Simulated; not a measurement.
# Ga4Au4Mg4, BLYP: a self-consistent calculation at fixed positions

Program: an electronic-structure code (development build), plane waves with its own PAW datasets. The cell is a slab in vacuum. It was generated, and needn't be a real material.

## Input

Lengths are in Å, energies in eV and positions fractional. Keys for the starting density, mixing and convergence are left out.

```yaml
crystal:
  lattice:
    - [6.106761, 0.0, 0.0]
    - [0.004311, 4.319942, 0.0]
    - [0.0, 0.0, 23.54741647]
  atoms:
    - { symbol: Ga, position: [0.255138, 0.236371, 0.36657217] }
    - { symbol: Ga, position: [0.727908, 0.785291, 0.4615825] }
    - { symbol: Ga, position: [0.200438, 0.277604, 0.53594804] }
    - { symbol: Ga, position: [0.742464, 0.688179, 0.63707802] }
    - { symbol: Au, position: [0.523988, 0.771452, 0.37064117] }
    - { symbol: Au, position: [0.05687, 0.245277, 0.45546767] }
    - { symbol: Au, position: [0.49289, 0.786552, 0.5357493] }
    - { symbol: Au, position: [0.019761, 0.242948, 0.63902622] }
    - { symbol: Mg, position: [0.749828, 0.158538, 0.36097378] }
    - { symbol: Mg, position: [0.286474, 0.750313, 0.45783328] }
    - { symbol: Mg, position: [0.710802, 0.249344, 0.53959136] }
    - { symbol: Mg, position: [0.264016, 0.737128, 0.6344449] }
kpoints:
  mp_grid: { grid: [3, 4, 1], shift: [0.0, 0.0, 0.0] }
magnetization:
  spin_polarized: false
scf:
  occupations: { method: gaussian, width: 0.0538 }
hamiltonian:
  pseudopotentials: { kind: paw }
  xc: blyp
efield:
  axis: 3
  dipole_correction: true
basis:
  ecutwfc: 420
```

## Result

- Free energy: -75581.6483 eV per cell, -6298.4707 eV per atom (its zero depends on the PAW datasets)
- Energy extrapolated to zero smearing: -75581.6430 eV per cell
- Valence electrons: 168
- k-points at the start of the run: 7
- Spin: not polarised

Electrons near each atom are the smooth valence density's integral over a sphere (radii in Å: Ga 1.40, Au 1.40, Mg 1.40). The spheres may overlap, only waves up to 11 Å⁻¹ are summed, and the values aren't ionic charges.

| Atom | Electrons |
|---|---|
| Ga 1 | 12.04 |
| Ga 2 | 12.41 |
| Ga 3 | 12.65 |
| Ga 4 | 11.85 |
| Au 5 | 18.13 |
| Au 6 | 18.34 |
| Au 7 | 18.32 |
| Au 8 | 17.93 |
| Mg 9 | 9.30 |
| Mg 10 | 9.67 |
| Mg 11 | 9.18 |
| Mg 12 | 9.00 |

Long-wave Fourier components of the smooth valence density, as its integral over the cell times exp(-iG·r), in electrons:

| h k l | d, Å | Re | Im |
|---|---|---|---|
| 0 0 1 | 23.547 | -136 | -0.58 |
| 0 0 2 | 11.774 | 61.1 | 2.66 |
| 0 0 3 | 7.849 | 7.07 | -5.53 |
| 1 0 0 | 6.107 | -4.95 | -5.81 |
| 1 0 1 | 5.911 | 3.85 | 23.1 |
| 1 0 -1 | 5.911 | 6.55 | -11.2 |
| 0 0 4 | 5.887 | -30.8 | 6.65 |
| 1 0 2 | 5.421 | -3.23 | -24.1 |
| 1 0 -2 | 5.421 | -7.35 | 12.2 |
| 1 0 3 | 4.820 | 2.21 | 4.51 |
| 1 0 -3 | 4.820 | 6.01 | 5.23 |
| 0 0 5 | 4.710 | 8.52 | -4.12 |
| 0 1 0 | 4.320 | 7.72 | -0.02 |
| 0 1 1 | 4.249 | -9.20 | -9.48 |

This state isn't known to be the ground state.
